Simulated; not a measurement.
# GeCu2Se4Cd, a composed functional: a self-consistent calculation at fixed positions

Program: an electronic-structure code (development build), plane waves with its own PAW datasets. The cell is strained, with displaced atoms. It was generated, and needn't be a real material.

## Input

Lengths are in Å, energies in eV and positions fractional. Keys for the starting density, mixing and convergence are left out.

```yaml
crystal:
  lattice:
    - [-0.054614, 5.667071, 0.019821]
    - [5.633129, -0.054614, 0.081832]
    - [2.71058, 2.787172, -5.360903]
  atoms:
    - { symbol: Ge, position: [0.537303, 0.489756, 0.013405] }
    - { symbol: Cu, position: [0.252406, 0.726044, 0.522565] }
    - { symbol: Cu, position: [0.749065, 0.161385, 0.531226] }
    - { symbol: Se, position: [0.445473, 0.400765, 0.669362] }
    - { symbol: Se, position: [0.60652, 0.121127, 0.247317] }
    - { symbol: Se, position: [0.879094, 0.878686, 0.729437] }
    - { symbol: Se, position: [0.133865, 0.546013, 0.296897] }
    - { symbol: Cd, position: [0.945029, 0.019328, 0.986261] }
kpoints:
  mp_grid: { grid: [2, 2, 2], shift: [0, 0, 0] }
magnetization:
  spin_polarized: false
scf:
  occupations: { method: gaussian, width: 0.0165 }
hamiltonian:
  pseudopotentials: { kind: paw }
  xc:
    exchange: hjs_pbesol
    correlation: pbesol
    exx: { coeff: 0.318, omega: 0.299 }
basis:
  ecutwfc: 420
```

## Result

The hybrid ran on the mesh above. Its free energy and density were then corrected to a 4×4×4 mesh, by adding the change that a PBEsol run showed between the two meshes.

- Free energy: -47453.0950 eV per cell, -5931.6369 eV per atom (its zero depends on the PAW datasets)
- Valence electrons: 136
- k-points at the start of the run: 8
- Spin: not polarised

Electrons near each atom are the smooth valence density's integral over a sphere (radii in Å: Ge 1.40, Cu 1.40, Se 1.40, Cd 1.40). The spheres may overlap, only waves up to 11 Å⁻¹ are summed, and the values aren't ionic charges.

| Atom | Electrons |
|---|---|
| Ge 1 | 13.04 |
| Cu 2 | 18.83 |
| Cu 3 | 19.22 |
| Se 4 | 15.10 |
| Se 5 | 15.50 |
| Se 6 | 15.71 |
| Se 7 | 15.08 |
| Cd 8 | 19.03 |

Long-wave Fourier components of the smooth valence density, as its integral over the cell times exp(-iG·r), in electrons:

| h k l | d, Å | Re | Im |
|---|---|---|---|
| 0 0 1 | 5.410 | -17.3 | 5.05 |
| 0 1 0 | 5.055 | 7.03 | -4.53 |
| 1 0 0 | 5.035 | -0.52 | 11.5 |
| 1 0 1 | 5.004 | -0.85 | 15.5 |
| 0 1 1 | 4.936 | -0.71 | 2.64 |
| 1 -1 0 | 4.033 | -4.01 | 17.0 |
| 1 1 1 | 3.956 | -6.17 | 0.39 |
| 1 -1 1 | 3.258 | 50.1 | 30.4 |
| 1 1 0 | 3.233 | 51.9 | 54.0 |
| 1 -1 -1 | 3.210 | 40.3 | -44.2 |
| 1 1 2 | 3.155 | 58.7 | -41.0 |
| 0 1 -1 | 3.078 | 11.1 | -8.80 |
| 1 0 -1 | 3.053 | 11.8 | 8.01 |
| 1 0 2 | 3.032 | 8.06 | 15.8 |

This state isn't known to be the ground state.
